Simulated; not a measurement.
# Bi2F4AlEu, PBE +U: a self-consistent calculation at fixed positions

Program: an electronic-structure code (development build), plane waves with its own PAW datasets. The cell is a known structure type with other elements put in, then strained and with its atoms displaced. It was generated, and needn't be a real material.

## Input

Lengths are in Å, energies in eV and positions fractional. Keys for the starting density, mixing and convergence are left out.

```yaml
crystal:
  lattice:
    - [3.800064, -0.020119, 0.021355]
    - [-0.020119, 3.849572, -0.048461]
    - [0.049156, -0.11155, 8.755125]
  atoms:
    - { symbol: Bi, position: [0.474581, 0.48144, 0.702089] }
    - { symbol: Bi, position: [0.50028, 0.500038, 0.284696] }
    - { symbol: F, position: [0.467017, 0.998254, 0.829978] }
    - { symbol: F, position: [0.996879, 0.531052, 0.837552] }
    - { symbol: F, position: [0.491106, 0.998829, 0.155702] }
    - { symbol: F, position: [0.019275, 0.504699, 0.171492] }
    - { symbol: Al, position: [0.015996, 0.027595, 0.502239] }
    - { symbol: Eu, position: [0.965756, 0.012603, 0.99047], spin: 7.0 }
kpoints:
  mp_grid: { grid: [5, 5, 2], shift: [0.0, 0.0, 0.5] }
magnetization:
  spin_polarized: true
scf:
  occupations: { method: fermi_dirac }
hamiltonian:
  pseudopotentials: { kind: paw }
  xc: pbe
  hubbard:
    projectors: all-electron-ortho-atomic
    sites: [{ species: Eu, l: f, u_eff: 5.2 }, { species: F, l: p, u_eff: 0.0 }]
    v: [{ species: [Eu, F], l: [f, p], v: 1.59, r_cut: 2.715 }]
basis:
  ecutwfc: 420
```

## Result

- Free energy: -37329.7743 eV per cell, -4666.2218 eV per atom (its zero depends on the PAW datasets)
- Energy extrapolated to zero smearing: -37329.7436 eV per cell
- Valence electrons: 78
- k-points at the start of the run: 25
- Spin: collinear
- Total spin moment of the cell: about 7.0 μB

Electrons near each atom are the smooth valence density's integral over a sphere (radii in Å: Bi 1.40, F 0.96, Al 1.40, Eu 1.40). The spheres may overlap, only waves up to 11 Å⁻¹ are summed, and the values aren't ionic charges. The spin moments are the program's own, from other spheres that don't overlap.

| Atom | Electrons | Spin moment, μB |
|---|---|---|
| Bi 1 | 12.88 | 0.00 |
| Bi 2 | 12.91 | 0.00 |
| F 3 | 6.81 | 0.00 |
| F 4 | 6.82 | 0.00 |
| F 5 | 6.81 | 0.00 |
| F 6 | 6.82 | 0.00 |
| Al 7 | 1.86 | 0.00 |
| Eu 8 | 15.08 | 6.63 |

Long-wave Fourier components of the smooth valence density, as its integral over the cell times exp(-iG·r), in electrons:

| h k l | d, Å | Re | Im |
|---|---|---|---|
| 0 0 1 | 8.753 | 19.8 | 0.82 |
| 0 0 2 | 4.376 | -16.3 | -0.21 |
| 0 1 0 | 3.849 | -6.50 | -0.83 |
| 1 0 0 | 3.800 | -6.67 | -1.30 |
| 0 1 -1 | 3.556 | 15.1 | -1.09 |
| 1 0 1 | 3.500 | 15.8 | 2.55 |
| 0 1 1 | 3.491 | 15.4 | 1.76 |
| 1 0 -1 | 3.471 | 13.0 | 1.19 |
| 0 1 -2 | 2.927 | 24.9 | -2.29 |
| 0 0 3 | 2.917 | -1.55 | 2.53 |
| 1 0 2 | 2.885 | 21.2 | 6.90 |
| 0 1 2 | 2.854 | 21.7 | 0.81 |
| 1 0 -2 | 2.854 | 22.7 | 0.92 |
| 1 -1 0 | 2.718 | 2.56 | 1.04 |

This state isn't known to be the ground state.
